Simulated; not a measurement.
# Cd2Au4, r2SCAN: a self-consistent calculation at fixed positions

Program: an electronic-structure code (development build), plane waves with its own PAW datasets. The cell is a known structure type with other elements put in, at an estimated volume. It was generated, and needn't be a real material.

## Input

Lengths are in Å, energies in eV and positions fractional. Keys for the starting density, mixing and convergence are left out.

```yaml
crystal:
  lattice:
    - [0.0, 3.80312, 3.80312]
    - [3.80312, 0.0, 3.80312]
    - [3.80312, 3.80312, 0.0]
  atoms:
    - { symbol: Cd, position: [0.0, 0.0, 0.0] }
    - { symbol: Cd, position: [0.25, 0.25, 0.25] }
    - { symbol: Au, position: [0.625, 0.625, 0.625] }
    - { symbol: Au, position: [0.125, 0.625, 0.625] }
    - { symbol: Au, position: [0.625, 0.625, 0.125] }
    - { symbol: Au, position: [0.625, 0.125, 0.625] }
kpoints:
  mp_grid: { grid: [4, 4, 4], shift: [0.0, 0.0, 0.0] }
magnetization:
  spin_polarized: false
scf:
  occupations: { method: gaussian, width: 0.0123 }
  lower_state_search: "off"
hamiltonian:
  pseudopotentials: { kind: paw }
  xc: r2scan
basis:
  ecutwfc: 500
```

## Result

- Free energy: -69190.5022 eV per cell, -11531.7504 eV per atom (its zero depends on the PAW datasets)
- Energy extrapolated to zero smearing: -69190.5016 eV per cell
- Valence electrons: 116
- k-points at the start of the run: 8
- Spin: not polarised

Electrons near each atom are the smooth valence density's integral over a sphere (radii in Å: Cd 1.40, Au 1.40). The spheres may overlap, only waves up to 11 Å⁻¹ are summed, and the values aren't ionic charges.

| Atom | Electrons |
|---|---|
| Cd 1 | 18.65 |
| Cd 2 | 18.65 |
| Au 3 | 18.08 |
| Au 4 | 18.08 |
| Au 5 | 18.08 |
| Au 6 | 18.08 |

Long-wave Fourier components of the smooth valence density, as its integral over the cell times exp(-iG·r), in electrons:

| h k l | d, Å | Re | Im |
|---|---|---|---|
| 0 0 1 | 4.391 | -4.90 | 4.90 |
| 0 1 0 | 4.391 | -4.90 | 4.90 |
| 1 0 0 | 4.391 | -4.90 | 4.90 |
| 1 1 1 | 4.391 | -4.90 | -4.90 |
| 0 1 -1 | 2.689 | 24.8 | 0.00 |
| 1 0 -1 | 2.689 | 24.8 | 0.00 |
| 1 1 2 | 2.689 | 24.8 | 0.00 |
| 1 2 1 | 2.689 | 24.8 | 0.00 |
| 1 -1 0 | 2.689 | 24.8 | 0.00 |
| 2 1 1 | 2.689 | 24.8 | 0.00 |
| 0 1 2 | 2.293 | 23.1 | 23.1 |
| 0 2 1 | 2.293 | 23.1 | 23.1 |
| 1 0 2 | 2.293 | 23.1 | 23.1 |
| 1 1 -1 | 2.293 | 23.1 | -23.1 |

This state isn't known to be the ground state.
